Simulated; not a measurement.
# F6CdTi, PBE +U: a self-consistent calculation at fixed positions

Program: an electronic-structure code (development build), plane waves with its own PAW datasets. The cell is strained, with displaced atoms. It was generated, and needn't be a real material.

## Input

Lengths are in Å, energies in eV and positions fractional. Keys for the starting density, mixing and convergence are left out.

```yaml
crystal:
  lattice:
    - [5.239857, 0.032733, 0.025167]
    - [-2.591581, 4.559785, -0.043775]
    - [-2.58827, 1.477235, 4.565059]
  atoms:
    - { symbol: F, position: [0.356565, 0.992562, 0.169544] }
    - { symbol: F, position: [0.07332, 0.21807, 0.24802] }
    - { symbol: F, position: [0.802465, 0.670932, 0.23257] }
    - { symbol: F, position: [0.613002, 0.05959, 0.802806] }
    - { symbol: F, position: [0.948009, 0.80094, 0.762914] }
    - { symbol: F, position: [0.251252, 0.410819, 0.799999] }
    - { symbol: Cd, position: [0.001415, 0.994532, 0.992189] }
    - { symbol: Ti, position: [0.508604, 0.470974, 0.519017], spin: 1.0 }
kpoints:
  mp_grid: { grid: [4, 4, 4], shift: [0.5, 0.0, 0.0] }
magnetization:
  spin_polarized: true
scf:
  occupations: { method: fermi_dirac, width: 0.1239 }
hamiltonian:
  pseudopotentials: { kind: paw }
  xc: pbe
  hubbard:
    projectors: all-electron-ortho-atomic
    sites: [{ species: Ti, l: d, u: 6.3, j: 0.65 }]
basis:
  ecutwfc: 420
```

## Result

- Free energy: -15596.0710 eV per cell, -1949.5089 eV per atom (its zero depends on the PAW datasets)
- Energy extrapolated to zero smearing: -15596.0226 eV per cell
- Valence electrons: 74
- k-points at the start of the run: 32
- Spin: collinear
- Total spin moment of the cell: about 1.8 μB

Electrons near each atom are the smooth valence density's integral over a sphere (radii in Å: F 0.96, Cd 1.40, Ti 1.40). The spheres may overlap, only waves up to 11 Å⁻¹ are summed, and the values aren't ionic charges. The spin moments are the program's own, from other spheres that don't overlap.

| Atom | Electrons | Spin moment, μB |
|---|---|---|
| F 1 | 6.91 | 0.18 |
| F 2 | 6.71 | 0.01 |
| F 3 | 6.83 | 0.03 |
| F 4 | 6.73 | 0.08 |
| F 5 | 6.81 | 0.03 |
| F 6 | 6.71 | 0.05 |
| Cd 7 | 21.18 | 0.26 |
| Ti 8 | 10.12 | 0.84 |

Eigenvalues of the Hubbard occupation matrices (spin up; spin down):

- Ti 8 3d: 0.05 0.06 0.13 0.21 0.99; 0.03 0.04 0.05 0.11 0.15

Long-wave Fourier components of the smooth valence density, as the integral over the cell of the density times exp(-iG·r), in electrons:

| h k l | d, Å | Re | Im |
|---|---|---|---|
| 0 0 1 | 4.588 | 15.9 | 2.06 |
| 0 1 0 | 4.360 | 14.4 | -1.08 |
| 1 0 0 | 4.341 | 12.3 | -1.63 |
| 1 -1 -1 | 4.277 | 11.0 | 1.87 |
| 1 -1 0 | 3.806 | 28.1 | -4.54 |
| 1 0 -1 | 3.805 | 21.6 | 0.32 |
| 0 1 1 | 3.786 | 25.1 | -0.10 |
| 0 1 -1 | 2.768 | 22.4 | 2.35 |
| 1 0 1 | 2.751 | 16.0 | -4.86 |
| 1 -1 -2 | 2.718 | 19.4 | -2.04 |
| 1 1 0 | 2.651 | 4.26 | 5.22 |
| 1 -2 -1 | 2.622 | 6.74 | -5.57 |
| 2 -1 -1 | 2.620 | 2.82 | -4.45 |
| 1 -1 1 | 2.367 | -0.20 | -0.86 |

This state isn't known to be the ground state.
